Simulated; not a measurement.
# ScSb, PBE: a self-consistent calculation at fixed positions

Program: an electronic-structure code (development build), plane waves with its own PAW datasets. The cell is a crystal's, with a point defect. It was generated, and needn't be a real material.

## Input

Lengths are in Å, energies in eV and positions fractional. Keys for the starting density, mixing and convergence are left out.

```yaml
crystal:
  lattice:
    - [0.155855, 2.763523, 2.892875]
    - [3.049067, -0.050787, 3.099517]
    - [3.056619, 2.977716, -0.058338]
  atoms:
    - { symbol: Sc, position: [0.003845, 0.00776, 0.981567] }
    - { symbol: Sb, position: [0.440572, 0.615492, 0.499462] }
kpoints:
  mp_grid: { grid: [6, 5, 5], shift: [0.5, 0.0, 0.5] }
magnetization:
  spin_polarized: false
scf:
  occupations: { method: cold, width: 0.0178 }
  lower_state_search: "off"
hamiltonian:
  pseudopotentials: { kind: paw }
  xc: pbe
basis:
  ecutwfc: 420
```

## Result

- Free energy: -8621.7007 eV per cell, -4310.8504 eV per atom (its zero depends on the PAW datasets)
- Energy extrapolated to zero smearing: -8621.7007 eV per cell
- Valence electrons: 26
- k-points at the start of the run: 75
- Spin: not polarised

Electrons near each atom are the smooth valence density's integral over a sphere (radii in Å: Sc 1.40, Sb 1.40). The spheres may overlap, only waves up to 11 Å⁻¹ are summed, and the values aren't ionic charges.

| Atom | Electrons |
|---|---|
| Sc 1 | 9.53 |
| Sb 2 | 13.35 |

Long-wave Fourier components of the smooth valence density, as the integral over the cell of the density times exp(-iG·r), in electrons:

| h k l | d, Å | Re | Im |
|---|---|---|---|
| 0 0 1 | 3.530 | -3.06 | 0.79 |
| 0 1 0 | 3.510 | -0.45 | 6.40 |
| 1 1 1 | 3.434 | -2.35 | 3.73 |
| 1 0 0 | 3.200 | -2.12 | -3.62 |
| 1 1 0 | 3.013 | 14.7 | -3.54 |
| 0 1 1 | 2.968 | 12.8 | -5.40 |
| 1 0 1 | 2.884 | 14.0 | 3.72 |
| 0 1 -1 | 2.186 | 9.34 | -5.05 |
| 1 2 1 | 2.173 | 7.62 | -5.67 |
| 1 1 2 | 2.132 | 10.2 | -1.42 |
| 1 0 -1 | 2.060 | 9.84 | 1.59 |
| 1 -1 0 | 2.010 | 6.79 | 5.31 |
| 2 1 1 | 1.994 | 9.90 | 0.22 |
| 1 2 0 | 1.873 | 1.26 | 4.28 |

This state isn't known to be the ground state.
